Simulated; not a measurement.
# Si2Mn2Tb, PBE: a self-consistent calculation at fixed positions

Program: an electronic-structure code (development build), plane waves with its own PAW datasets. The cell is strained, with displaced atoms. It was generated, and needn't be a real material.

## Input

Lengths are in Å, energies in eV and positions fractional. Keys for the starting density, mixing and convergence are left out.

```yaml
crystal:
  lattice:
    - [0.033495, 3.969171, -0.048688]
    - [4.011596, 0.033495, -0.011934]
    - [2.03844, 2.066177, -4.919401]
  atoms:
    - { symbol: Si, position: [0.403185, 0.397531, 0.238933] }
    - { symbol: Si, position: [0.666808, 0.698204, 0.694094] }
    - { symbol: Mn, position: [0.800982, 0.234149, 0.49765] }
    - { symbol: Mn, position: [0.319573, 0.74468, 0.462269] }
    - { symbol: Tb, position: [0.945636, 0.914395, 0.010727] }
kpoints:
  mp_grid: { grid: [5, 5, 4], shift: [0.5, 0.0, 0.5] }
magnetization:
  spin_polarized: true
scf:
  occupations: { method: fermi_dirac }
hamiltonian:
  pseudopotentials: { kind: paw }
  xc: pbe
basis:
  ecutwfc: 420
```

## Result

- Free energy: -19014.0520 eV per cell, -3802.8104 eV per atom (its zero depends on the PAW datasets)
- Energy extrapolated to zero smearing: -19013.9269 eV per cell
- Valence electrons: 57
- k-points at the start of the run: 50
- Spin: collinear
- Total spin moment of the cell: about 8.9 μB

Electrons near each atom are the smooth valence density's integral over a sphere (radii in Å: Si 1.40, Mn 1.40, Tb 1.40). The spheres may overlap, only waves up to 11 Å⁻¹ are summed, and the values aren't ionic charges. The spin moments are the program's own, from other spheres that don't overlap.

| Atom | Electrons | Spin moment, μB |
|---|---|---|
| Si 1 | 4.02 | -0.04 |
| Si 2 | 4.21 | -0.04 |
| Mn 3 | 15.12 | 1.37 |
| Mn 4 | 15.10 | 1.33 |
| Tb 5 | 16.89 | 5.89 |

Long-wave Fourier components of the smooth valence density, as its integral over the cell times exp(-iG·r), in electrons:

| h k l | d, Å | Re | Im |
|---|---|---|---|
| 0 0 1 | 4.888 | -11.0 | -4.43 |
| 0 1 1 | 3.719 | 11.1 | 6.70 |
| 1 0 1 | 3.709 | 9.36 | 3.99 |
| 0 1 0 | 3.703 | 10.2 | 7.57 |
| 1 0 0 | 3.644 | 8.85 | 5.50 |
| 1 1 1 | 2.845 | -10.5 | 11.1 |
| 1 -1 0 | 2.798 | -5.53 | 6.73 |
| 1 0 2 | 2.550 | 13.9 | 1.93 |
| 0 1 2 | 2.537 | 6.84 | 2.86 |
| 0 1 -1 | 2.522 | 6.34 | 5.18 |
| 1 0 -1 | 2.487 | 12.5 | 2.00 |
| 1 1 2 | 2.483 | 25.1 | 5.52 |
| 0 0 2 | 2.444 | 25.5 | 2.64 |
| 1 -1 1 | 2.443 | 25.9 | -8.27 |

This state isn't known to be the ground state. An open f shell has many self-consistent states, and a run often ends in a higher one.
